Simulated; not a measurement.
# TaCuN2, HSE06: a self-consistent calculation at fixed positions

Program: an electronic-structure code (development build), plane waves with its own PAW datasets. The cell is strained, with displaced atoms. It was generated, and needn't be a real material.

## Input

Lengths are in Å, energies in eV and positions fractional. Keys for the starting density, mixing and convergence are left out.

```yaml
crystal:
  lattice:
    - [3.194507, 0.001155, -0.005676]
    - [-1.596253, 2.761486, 0.000808]
    - [-0.011188, -1.845718, 5.939586]
  atoms:
    - { symbol: Ta, position: [0.466871, 0.986238, 0.51175], spin: 0.0 }
    - { symbol: Cu, position: [0.945885, 0.957667, 0.033765], spin: 1.0 }
    - { symbol: "N", position: [0.072626, 0.193164, 0.388978], spin: 0.0 }
    - { symbol: "N", position: [0.865771, 0.723095, 0.622776], spin: 0.0 }
kpoints:
  mp_grid: { grid: [4, 4, 2], shift: [0, 0, 0] }
magnetization:
  spin_polarized: true
scf:
  occupations: { method: cold, width: 0.2922 }
hamiltonian:
  pseudopotentials: { kind: paw }
  xc: hse06
basis:
  ecutwfc: 420
```

## Result

The hybrid ran on the mesh above. Its free energy and density were then corrected to a 7×7×3 mesh, by adding the change that a PBE run showed between the two meshes.

- Free energy: -17323.4883 eV per cell, -4330.8721 eV per atom (its zero depends on the PAW datasets)
- Valence electrons: 42
- k-points at the start of the run: 20
- Spin: collinear, with every site's spin moment under 0.01 μB

Electrons near each atom are the smooth valence density's integral over a sphere (radii in Å: Ta 1.40, Cu 1.40, N 1.02). The spheres may overlap, only waves up to 11 Å⁻¹ are summed, and the values aren't ionic charges.

| Atom | Electrons |
|---|---|
| Ta 1 | 12.38 |
| Cu 2 | 18.21 |
| N 3 | 5.27 |
| N 4 | 5.30 |

Long-wave Fourier components of the smooth valence density, as its integral over the cell times exp(-iG·r), in electrons:

| h k l | d, Å | Re | Im |
|---|---|---|---|
| 0 0 1 | 5.938 | -0.21 | -2.68 |
| 0 0 2 | 2.969 | 20.3 | -7.01 |
| 1 -1 0 | 2.733 | 12.6 | 0.00 |
| 1 0 0 | 2.732 | 12.7 | 4.45 |
| 0 1 -1 | 2.730 | 10.5 | 6.68 |
| 1 0 -1 | 2.645 | 15.8 | 8.45 |
| 1 -1 1 | 2.639 | 19.0 | -1.61 |
| 0 1 0 | 2.637 | 19.2 | 4.23 |
| 1 -1 -1 | 2.351 | 11.5 | 4.74 |
| 0 1 -2 | 2.349 | 9.38 | 7.48 |
| 1 0 1 | 2.346 | 12.0 | 1.41 |
| 1 0 -2 | 2.189 | 2.47 | 6.40 |
| 1 -1 2 | 2.182 | 4.11 | -3.64 |
| 0 1 1 | 2.181 | 4.53 | -0.23 |

This state isn't known to be the ground state.
